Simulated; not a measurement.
# TmMn6Ge6, r2SCAN: a self-consistent calculation at fixed positions

Program: an electronic-structure code (development build), plane waves with its own PAW datasets. The cell is strained, with displaced atoms. It was generated, and needn't be a real material.

## Input

Lengths are in Å, energies in eV and positions fractional. Keys for the starting density, mixing and convergence are left out.

```yaml
crystal:
  lattice:
    - [5.294785, 0.000749, -0.004196]
    - [-2.646744, 4.575702, -0.003474]
    - [-0.006554, -0.010051, 8.254458]
  atoms:
    - { symbol: Tm, position: [0.016788, 0.984675, 0.966362] }
    - { symbol: Mn, position: [0.517244, 0.997857, 0.27212] }
    - { symbol: Mn, position: [0.483348, 0.478302, 0.255089] }
    - { symbol: Mn, position: [0.017778, 0.538928, 0.221563] }
    - { symbol: Mn, position: [0.975037, 0.425538, 0.721122] }
    - { symbol: Mn, position: [0.41862, 0.435751, 0.761135] }
    - { symbol: Mn, position: [0.483771, 0.040459, 0.759728] }
    - { symbol: Ge, position: [0.439636, 0.717451, 0.519085] }
    - { symbol: Ge, position: [0.663507, 0.331928, 0.480873] }
    - { symbol: Ge, position: [0.326873, 0.680887, 0.003311] }
    - { symbol: Ge, position: [0.730641, 0.397523, 0.005809] }
    - { symbol: Ge, position: [0.988809, 0.97357, 0.349739] }
    - { symbol: Ge, position: [0.086197, 0.083214, 0.658256] }
kpoints:
  mp_grid: { grid: [4, 4, 2], shift: [0.5, 0.5, 0.5] }
magnetization:
  spin_polarized: false
scf:
  occupations: { method: cold, width: 0.0368 }
  lower_state_search: standard
hamiltonian:
  pseudopotentials: { kind: paw }
  xc: r2scan
basis:
  ecutwfc: 500
```

## Result

- Free energy: -62156.8056 eV per cell, -4781.2927 eV per atom (its zero depends on the PAW datasets)
- Energy extrapolated to zero smearing: -62156.8065 eV per cell
- Valence electrons: 197
- k-points at the start of the run: 16
- Spin: not polarised

Electrons near each atom are the smooth valence density's integral over a sphere (radii in Å: Tm 1.40, Mn 1.40, Ge 1.40). The spheres may overlap, only waves up to 11 Å⁻¹ are summed, and the values aren't ionic charges.

| Atom | Electrons |
|---|---|
| Tm 1 | 21.06 |
| Mn 2 | 14.72 |
| Mn 3 | 14.65 |
| Mn 4 | 14.84 |
| Mn 5 | 14.87 |
| Mn 6 | 15.34 |
| Mn 7 | 14.91 |
| Ge 8 | 13.07 |
| Ge 9 | 13.23 |
| Ge 10 | 13.28 |
| Ge 11 | 13.33 |
| Ge 12 | 12.99 |
| Ge 13 | 13.82 |

Long-wave Fourier components of the smooth valence density, as its integral over the cell times exp(-iG·r), in electrons:

| h k l | d, Å | Re | Im |
|---|---|---|---|
| 0 0 1 | 8.254 | 5.79 | 4.23 |
| 1 0 0 | 4.584 | -6.75 | -7.23 |
| 1 -1 0 | 4.582 | -2.49 | -4.44 |
| 0 1 0 | 4.576 | -4.61 | -9.63 |
| 0 0 2 | 4.127 | -18.1 | 5.36 |
| 1 0 -1 | 4.012 | 4.25 | -8.37 |
| 1 -1 -1 | 4.007 | 5.02 | -12.1 |
| 0 1 -1 | 4.006 | -19.4 | 1.62 |
| 1 -1 1 | 4.006 | -2.61 | -0.31 |
| 1 0 1 | 4.003 | 27.7 | -0.87 |
| 0 1 1 | 3.998 | 16.4 | 12.3 |
| 1 0 -2 | 3.071 | 15.4 | 16.1 |
| 0 1 -2 | 3.068 | 9.82 | -0.07 |
| 1 -1 -2 | 3.067 | 1.49 | -14.3 |

This state isn't known to be the ground state.
